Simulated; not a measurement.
# In2Au4Pr2, PBE +U: a self-consistent calculation at fixed positions

Program: an electronic-structure code (development build), plane waves with its own PAW datasets. The cell matches entry 1510426 of the Crystallography Open Database, at 0.985 times its volume per atom.

## Input

Lengths are in Å, energies in eV and positions fractional. Keys for the starting density, mixing and convergence are left out.

```yaml
crystal:
  lattice:
    - [3.50950467, 7.01900933, 3.50950467]
    - [3.50950467, 0.0, 3.50950467]
    - [-3.50950467, 0.0, 3.50950467]
  atoms:
    - { symbol: In, position: [0.0, 0.0, 0.0] }
    - { symbol: In, position: [0.5, 0.0, 0.5] }
    - { symbol: Au, position: [0.25, 0.25, 0.0] }
    - { symbol: Au, position: [0.75, 0.25, 0.5] }
    - { symbol: Au, position: [0.25, 0.75, 0.5] }
    - { symbol: Au, position: [0.75, 0.75, 0.0] }
    - { symbol: Pr, position: [0.0, 0.5, 0.5], spin: 2.0 }
    - { symbol: Pr, position: [0.5, 0.5, 0.0], spin: -2.0 }
kpoints:
  mp_grid: { grid: [3, 5, 4], shift: [0.0, 0.0, 0.5] }
magnetization:
  spin_polarized: true
scf:
  occupations: { method: fermi_dirac }
hamiltonian:
  pseudopotentials: { kind: paw }
  xc: pbe
  hubbard:
    projectors: all-electron-ortho-atomic
    sites: [{ species: Pr, l: f, u: 5.49, j: 0.76 }]
basis:
  ecutwfc: 420
```

## Result

- Free energy: -77666.8956 eV per cell, -9708.3619 eV per atom (its zero depends on the PAW datasets)
- Energy extrapolated to zero smearing: -77666.8393 eV per cell
- Valence electrons: 128
- k-points at the start of the run: 16
- Spin: collinear
- Total spin moment of the cell: about 0.0 μB

Electrons near each atom are the smooth valence density's integral over a sphere (radii in Å: In 1.40, Au 1.40, Pr 1.40). The spheres may overlap, only waves up to 11 Å⁻¹ are summed, and the values aren't ionic charges. The spin moments are the program's own, from other spheres that don't overlap.

| Atom | Electrons | Spin moment, μB |
|---|---|---|
| In 1 | 11.45 | 0.00 |
| In 2 | 11.45 | 0.00 |
| Au 3 | 17.90 | 0.00 |
| Au 4 | 17.90 | 0.00 |
| Au 5 | 17.90 | 0.00 |
| Au 6 | 17.90 | 0.00 |
| Pr 7 | 10.45 | 2.00 |
| Pr 8 | 10.45 | -2.00 |

Long-wave Fourier components of the smooth valence density, as the integral over the cell of the density times exp(-iG·r), in electrons:

| h k l | d, Å | Re | Im |
|---|---|---|---|
| 0 1 0 | 4.052 | 3.04 | 0.00 |
| 1 0 1 | 4.052 | 3.04 | 0.00 |
| 1 0 -1 | 4.052 | 3.04 | 0.00 |
| 2 1 0 | 4.052 | 3.04 | 0.00 |
| 1 1 1 | 3.510 | -22.4 | 0.00 |
| 1 1 -1 | 3.510 | -22.4 | 0.00 |
| 2 0 0 | 3.510 | -22.3 | 0.00 |
| 0 0 2 | 2.482 | 58.9 | 0.00 |
| 2 2 0 | 2.482 | 58.9 | 0.00 |
| 1 -1 1 | 2.482 | 58.9 | 0.00 |
| 1 -1 -1 | 2.482 | 58.9 | 0.00 |
| 3 1 1 | 2.482 | 58.9 | 0.00 |
| 3 1 -1 | 2.482 | 58.9 | 0.00 |
| 0 1 2 | 2.116 | 4.62 | 0.00 |

A later search on this cell and these settings reached a lower state, so the state above isn't the ground state. An open f shell has many self-consistent states, and a run often ends in a higher one.
